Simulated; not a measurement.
# CsHf, PBE with spin-orbit coupling: a self-consistent calculation at fixed positions

Program: an electronic-structure code (development build), plane waves with its own PAW datasets. The cell is a known structure type with other elements put in, at an estimated volume. It was generated, and needn't be a real material.

## Input

Lengths are in Å, energies in eV and positions fractional. Keys for the starting density, mixing and convergence are left out.

```yaml
crystal:
  lattice:
    - [0.0, 3.324969, 3.324969]
    - [3.324969, 0.0, 3.324969]
    - [3.324969, 3.324969, 0.0]
  atoms:
    - { symbol: Cs, position: [0.0, 0.0, 0.0] }
    - { symbol: Hf, position: [0.5, 0.5, 0.5] }
kpoints:
  mp_grid: { grid: [5, 5, 5], shift: [0.0, 0.0, 0.0] }
magnetization:
  noncollinear: true
  spin_orbit: true
scf:
  occupations: { method: fermi_dirac, width: 0.0296 }
hamiltonian:
  pseudopotentials: { kind: paw_fr }
  xc: pbe
basis:
  ecutwfc: 420
```

## Result

- Free energy: -21409.8529 eV per cell, -10704.9264 eV per atom (its zero depends on the PAW datasets)
- Energy extrapolated to zero smearing: -21409.8400 eV per cell
- Valence electrons: 35
- k-points at the start of the run: 10
- Spin: spinor wavefunctions, with every site's spin moment under 0.01 μB

Electrons near each atom are the smooth valence density's integral over a sphere (radii in Å: Cs 1.40, Hf 1.40). The spheres may overlap, only waves up to 11 Å⁻¹ are summed, and the values aren't ionic charges.

| Atom | Electrons |
|---|---|
| Cs 1 | 6.77 |
| Hf 2 | 23.73 |

Long-wave Fourier components of the smooth valence density, as its integral over the cell times exp(-iG·r), in electrons:

| h k l | d, Å | Re | Im |
|---|---|---|---|
| 0 0 1 | 3.839 | -15.4 | 0.00 |
| 0 1 0 | 3.839 | -15.4 | 0.00 |
| 1 0 0 | 3.839 | -15.4 | 0.00 |
| 1 1 1 | 3.839 | -15.4 | 0.00 |
| 0 1 1 | 3.325 | 21.8 | 0.00 |
| 1 0 1 | 3.325 | 21.8 | 0.00 |
| 1 1 0 | 3.325 | 21.8 | 0.00 |
| 1 2 1 | 2.351 | 15.9 | 0.00 |
| 2 1 1 | 2.351 | 15.9 | 0.00 |
| 0 1 -1 | 2.351 | 15.9 | 0.00 |
| 1 0 -1 | 2.351 | 15.9 | 0.00 |
| 1 1 2 | 2.351 | 15.9 | 0.00 |
| 1 -1 0 | 2.351 | 15.9 | 0.00 |
| 0 1 2 | 2.005 | -11.6 | 0.00 |

A later search on this cell and these settings reached a state 6.8 meV per atom lower, so the state above isn't the ground state.
